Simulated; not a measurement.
# In4Ho8, PBE: a self-consistent calculation at fixed positions

Program: an electronic-structure code (development build), plane waves with its own PAW datasets. The cell is strained, with displaced atoms. It was generated, and needn't be a real material.

## Input

Lengths are in Å, energies in eV and positions fractional. Keys for the starting density, mixing and convergence are left out.

```yaml
crystal:
  lattice:
    - [7.809001, 4.697151, 0.036424]
    - [-2.488203, 4.498316, 0.017419]
    - [0.011884, 0.032014, 6.29337]
  atoms:
    - { symbol: In, position: [0.168051, 0.517588, 0.240251] }
    - { symbol: In, position: [0.664314, 0.011824, 0.2616] }
    - { symbol: In, position: [0.323847, 0.996155, 0.735569] }
    - { symbol: In, position: [0.83904, 0.49465, 0.76342] }
    - { symbol: Ho, position: [0.998012, 0.00484, 0.98636] }
    - { symbol: Ho, position: [0.491531, 0.504674, 0.990669] }
    - { symbol: Ho, position: [0.006725, 0.002717, 0.47883] }
    - { symbol: Ho, position: [0.493772, 0.490661, 0.524955] }
    - { symbol: Ho, position: [0.16605, 0.497523, 0.745922] }
    - { symbol: Ho, position: [0.655298, 0.011207, 0.758719] }
    - { symbol: Ho, position: [0.332172, 0.970864, 0.250096] }
    - { symbol: Ho, position: [0.834806, 0.504319, 0.263563] }
kpoints:
  mp_grid: { grid: [2, 4, 3], shift: [0.5, 0.5, 0.5] }
magnetization:
  spin_polarized: false
scf:
  occupations: { method: fermi_dirac }
  lower_state_search: "off"
hamiltonian:
  pseudopotentials: { kind: paw }
  xc: pbe
basis:
  ecutwfc: 420
```

## Result

- Free energy: -112930.8481 eV per cell, -9410.9040 eV per atom (its zero depends on the PAW datasets)
- Energy extrapolated to zero smearing: -112928.3381 eV per cell
- Valence electrons: 220
- k-points at the start of the run: 12
- Spin: not polarised

Electrons near each atom are the smooth valence density's integral over a sphere (radii in Å: In 1.40, Ho 1.40). The spheres may overlap, only waves up to 11 Å⁻¹ are summed, and the values aren't ionic charges.

| Atom | Electrons |
|---|---|
| In 1 | 11.71 |
| In 2 | 11.67 |
| In 3 | 11.73 |
| In 4 | 11.68 |
| Ho 5 | 19.06 |
| Ho 6 | 19.08 |
| Ho 7 | 19.07 |
| Ho 8 | 19.08 |
| Ho 9 | 19.11 |
| Ho 10 | 19.07 |
| Ho 11 | 19.10 |
| Ho 12 | 19.06 |

Long-wave Fourier components of the smooth valence density, as its integral over the cell times exp(-iG·r), in electrons:

| h k l | d, Å | Re | Im |
|---|---|---|---|
| 1 0 0 | 9.107 | -0.06 | -4.02 |
| 0 0 1 | 6.293 | -0.97 | 3.14 |
| 1 0 1 | 5.197 | 0.89 | -3.77 |
| 1 0 -1 | 5.158 | -0.83 | 5.76 |
| 0 1 0 | 5.137 | -0.28 | 1.11 |
| 2 0 0 | 4.553 | 15.5 | 0.64 |
| 1 1 0 | 4.545 | 18.0 | 0.00 |
| 1 -1 0 | 4.407 | 7.59 | 0.83 |
| 0 1 1 | 3.993 | 4.91 | -2.94 |
| 0 1 -1 | 3.967 | -5.67 | 5.24 |
| 2 0 1 | 3.703 | 24.1 | 4.86 |
| 1 1 1 | 3.702 | -21.5 | 0.36 |
| 2 0 -1 | 3.675 | -22.1 | -3.53 |
| 1 1 -1 | 3.668 | 23.2 | 1.67 |

This state isn't known to be the ground state.
